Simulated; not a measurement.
# Gd2Cr2O8, PBE: a self-consistent calculation at fixed positions

Program: an electronic-structure code (development build), plane waves with its own PAW datasets. The cell is strained, with displaced atoms. It was generated, and needn't be a real material.

## Input

Lengths are in Å, energies in eV and positions fractional. Keys for the starting density, mixing and convergence are left out.

```yaml
crystal:
  lattice:
    - [-3.520502, 3.606251, 3.17687]
    - [3.474633, -3.624087, 3.144891]
    - [3.367045, 3.47063, -3.197217]
  atoms:
    - { symbol: Gd, position: [0.004684, 0.999237, 0.001662] }
    - { symbol: Gd, position: [0.74606, 0.254233, 0.493275] }
    - { symbol: Cr, position: [0.501243, 0.503653, 0.005411] }
    - { symbol: Cr, position: [0.258719, 0.756916, 0.501254] }
    - { symbol: O, position: [0.510737, 0.324032, 0.185011] }
    - { symbol: O, position: [0.087255, 0.410053, 0.314827] }
    - { symbol: O, position: [0.152737, 0.347991, 0.808345] }
    - { symbol: O, position: [0.069674, 0.748546, 0.66004] }
    - { symbol: O, position: [0.240064, 0.918909, 0.326253] }
    - { symbol: O, position: [0.661114, 0.480554, 0.819241] }
    - { symbol: O, position: [0.607991, 0.926599, 0.689307] }
    - { symbol: O, position: [0.659943, 0.853818, 0.173721] }
kpoints:
  mp_grid: { grid: [4, 4, 4], shift: [0.5, 0.5, 0.0] }
magnetization:
  spin_polarized: false
scf:
  occupations: { method: fermi_dirac }
  lower_state_search: "off"
hamiltonian:
  pseudopotentials: { kind: paw }
  xc: pbe
basis:
  ecutwfc: 420
```

## Result

- Free energy: -29955.3048 eV per cell, -2496.2754 eV per atom (its zero depends on the PAW datasets)
- Energy extrapolated to zero smearing: -29954.4838 eV per cell
- Valence electrons: 112
- k-points at the start of the run: 32
- Spin: not polarised

Electrons near each atom are the smooth valence density's integral over a sphere (radii in Å: Gd 1.40, Cr 1.40, O 0.95). The spheres may overlap, only waves up to 11 Å⁻¹ are summed, and the values aren't ionic charges.

| Atom | Electrons |
|---|---|
| Gd 1 | 15.93 |
| Gd 2 | 16.02 |
| Cr 3 | 16.65 |
| Cr 4 | 17.19 |
| O 5 | 5.74 |
| O 6 | 5.82 |
| O 7 | 5.72 |
| O 8 | 5.80 |
| O 9 | 5.80 |
| O 10 | 5.79 |
| O 11 | 5.75 |
| O 12 | 5.80 |

Long-wave Fourier components of the smooth valence density, as the integral over the cell of the density times exp(-iG·r), in electrons:

| h k l | d, Å | Re | Im |
|---|---|---|---|
| 1 -1 0 | 5.027 | -1.26 | -0.62 |
| 0 0 1 | 4.810 | -0.67 | -1.01 |
| 0 1 -1 | 4.727 | 1.12 | 0.92 |
| 1 0 0 | 4.698 | -0.90 | 0.18 |
| 1 0 -1 | 4.676 | 0.40 | -0.46 |
| 0 1 0 | 4.607 | -0.09 | -0.24 |
| 1 -1 1 | 3.536 | 49.9 | 1.66 |
| 1 -1 -1 | 3.418 | 50.3 | 1.03 |
| 1 1 -1 | 3.161 | 0.49 | 0.96 |
| 2 -1 0 | 2.856 | -4.62 | 5.05 |
| 1 -2 1 | 2.852 | -5.25 | -6.97 |
| 2 -1 -1 | 2.819 | -6.02 | -6.42 |
| 1 -2 0 | 2.794 | -4.59 | 5.05 |
| 0 1 -2 | 2.786 | -5.57 | 7.34 |

This state isn't known to be the ground state. Spin polarisation was switched off, and a magnetic state may lie much lower.
